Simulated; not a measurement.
# Al2W2O8Pd, a composed functional: a self-consistent calculation at fixed positions

Program: an electronic-structure code (development build), plane waves with its own PAW datasets. The cell is a crystal's, with a point defect. It was generated, and needn't be a real material.

## Input

Lengths are in Å, energies in eV and positions fractional. Keys for the starting density, mixing and convergence are left out.

```yaml
crystal:
  lattice:
    - [4.68936, 2.945884, -0.076089]
    - [4.663016, -2.904007, -0.014064]
    - [0.232225, 0.050168, -4.660393]
  atoms:
    - { symbol: Al, position: [0.258736, 0.266287, 0.520528] }
    - { symbol: Al, position: [0.753168, 0.730675, 0.501869] }
    - { symbol: W, position: [0.779267, 0.225587, 0.004784] }
    - { symbol: W, position: [0.244406, 0.766397, 0.992736] }
    - { symbol: O, position: [0.408153, 0.892434, 0.695806] }
    - { symbol: O, position: [0.074527, 0.59849, 0.295798] }
    - { symbol: O, position: [0.596846, 0.104393, 0.291409] }
    - { symbol: O, position: [0.925905, 0.378069, 0.706641] }
    - { symbol: O, position: [0.1018, 0.128905, 0.234952] }
    - { symbol: O, position: [0.890595, 0.888549, 0.776189] }
    - { symbol: O, position: [0.396908, 0.400691, 0.794067] }
    - { symbol: O, position: [0.589395, 0.600731, 0.202836] }
    - { symbol: Pd, position: [0.70754, 0.782687, 0.007491] }
kpoints:
  mp_grid: { grid: [4, 4, 4], shift: [0.0, 0.5, 0.0] }
magnetization:
  spin_polarized: false
scf:
  occupations: { method: fermi_dirac }
  lower_state_search: "off"
hamiltonian:
  pseudopotentials: { kind: paw }
  xc: { exchange: slater, correlation: lyp }
basis:
  ecutwfc: 420
```

## Result

- Free energy: -32239.5643 eV per cell, -2479.9665 eV per atom (its zero depends on the PAW datasets)
- Energy extrapolated to zero smearing: -32239.5021 eV per cell
- Valence electrons: 100
- k-points at the start of the run: 32
- Spin: not polarised

Electrons near each atom are the smooth valence density's integral over a sphere (radii in Å: Al 1.40, W 1.40, O 0.95, Pd 1.40). The spheres may overlap, only waves up to 11 Å⁻¹ are summed, and the values aren't ionic charges.

| Atom | Electrons |
|---|---|
| Al 1 | 3.63 |
| Al 2 | 3.83 |
| W 3 | 13.29 |
| W 4 | 13.13 |
| O 5 | 5.84 |
| O 6 | 5.78 |
| O 7 | 5.81 |
| O 8 | 5.82 |
| O 9 | 5.68 |
| O 10 | 6.03 |
| O 11 | 5.72 |
| O 12 | 6.10 |
| Pd 13 | 19.67 |

Long-wave Fourier components of the smooth valence density, as its integral over the cell times exp(-iG·r), in electrons:

| h k l | d, Å | Re | Im |
|---|---|---|---|
| 1 0 0 | 4.974 | -1.27 | 14.2 |
| 0 1 0 | 4.939 | 4.76 | 13.8 |
| 1 1 0 | 4.668 | 0.64 | -2.00 |
| 0 0 1 | 4.657 | 30.6 | -0.50 |
| 1 0 1 | 3.487 | -1.16 | 12.6 |
| 0 1 1 | 3.412 | 2.69 | 12.8 |
| 1 1 1 | 3.399 | 7.21 | 0.18 |
| 0 1 -1 | 3.366 | 4.21 | 12.1 |
| 1 0 -1 | 3.319 | -4.31 | 12.1 |
| 1 1 -1 | 3.203 | 8.09 | -2.12 |
| 1 -1 0 | 2.924 | -2.40 | 8.47 |
| 2 1 0 | 2.756 | 1.02 | -10.1 |
| 1 2 0 | 2.739 | -1.08 | -10.5 |
| 1 -1 1 | 2.500 | 3.94 | 5.33 |

This state isn't known to be the ground state.
